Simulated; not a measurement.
# Be2K4O8, a composed functional: a self-consistent calculation at fixed positions

Program: an electronic-structure code (development build), plane waves with its own PAW datasets. The cell is a known structure type with other elements put in, then strained and with its atoms displaced. It was generated, and needn't be a real material.

## Input

Lengths are in Å, energies in eV and positions fractional. Keys for the starting density, mixing and convergence are left out.

```yaml
crystal:
  lattice:
    - [-0.057221, 6.02637, 0.05302]
    - [6.056814, -3.071281, -0.027928]
    - [3.197914, -0.090007, -6.605874]
  atoms:
    - { symbol: Be, position: [0.171182, 0.35455, 0.784568] }
    - { symbol: Be, position: [0.832738, 0.669164, 0.21049] }
    - { symbol: K, position: [0.856297, 0.701321, 0.741161] }
    - { symbol: K, position: [0.171039, 0.324481, 0.272592] }
    - { symbol: K, position: [0.520775, 0.039192, 0.762154] }
    - { symbol: K, position: [0.482137, 0.968968, 0.235575] }
    - { symbol: O, position: [0.33301, 0.66964, 0.612679] }
    - { symbol: O, position: [0.682435, 0.336169, 0.38325] }
    - { symbol: O, position: [0.107984, 0.181063, 0.630587] }
    - { symbol: O, position: [0.929209, 0.835228, 0.355709] }
    - { symbol: O, position: [0.383192, 0.304596, 0.910087] }
    - { symbol: O, position: [0.120757, 0.723401, 0.087825] }
    - { symbol: O, position: [0.611121, 0.719726, 0.084773] }
    - { symbol: O, position: [0.909943, 0.28535, 0.909112] }
kpoints:
  mp_grid: { grid: [4, 4, 3], shift: [0.5, 0.0, 0.0] }
magnetization:
  spin_polarized: false
scf:
  occupations: { method: fermi_dirac }
  lower_state_search: "off"
hamiltonian:
  pseudopotentials: { kind: paw }
  xc: { exchange: r2scan, correlation: pbesol }
basis:
  ecutwfc: 500
```

## Result

- Free energy: -10916.9153 eV per cell, -779.7797 eV per atom (its zero depends on the PAW datasets)
- Energy extrapolated to zero smearing: -10916.4556 eV per cell
- Valence electrons: 88
- k-points at the start of the run: 24
- Spin: not polarised

Electrons near each atom are the smooth valence density's integral over a sphere (radii in Å: Be 1.31, K 1.40, O 0.95). The spheres may overlap, only waves up to 11 Å⁻¹ are summed, and the values aren't ionic charges.

| Atom | Electrons |
|---|---|
| Be 1 | 3.67 |
| Be 2 | 3.02 |
| K 3 | 7.86 |
| K 4 | 7.90 |
| K 5 | 7.87 |
| K 6 | 7.87 |
| O 7 | 5.40 |
| O 8 | 5.38 |
| O 9 | 5.40 |
| O 10 | 5.41 |
| O 11 | 5.44 |
| O 12 | 5.42 |
| O 13 | 5.45 |
| O 14 | 5.47 |

Long-wave Fourier components of the smooth valence density, as its integral over the cell times exp(-iG·r), in electrons:

| h k l | d, Å | Re | Im |
|---|---|---|---|
| 0 0 1 | 6.604 | 3.89 | -0.10 |
| 0 1 1 | 5.540 | 2.40 | 1.13 |
| 0 1 0 | 5.425 | 1.83 | 0.28 |
| 1 -1 0 | 5.289 | -0.67 | 0.83 |
| 1 0 0 | 5.246 | -0.59 | -2.41 |
| 1 -1 -1 | 4.682 | -2.55 | 0.02 |
| 1 0 1 | 4.565 | -3.79 | 0.90 |
| 1 0 -1 | 3.765 | -3.19 | 0.23 |
| 1 -1 1 | 3.734 | -2.62 | 1.43 |
| 0 1 2 | 3.603 | 10.4 | -1.65 |
| 0 1 -1 | 3.509 | -5.84 | 1.26 |
| 1 -2 -1 | 3.358 | -6.58 | 0.94 |
| 0 0 2 | 3.302 | -14.4 | 0.88 |
| 1 1 1 | 3.293 | -5.60 | -0.78 |

This state isn't known to be the ground state.
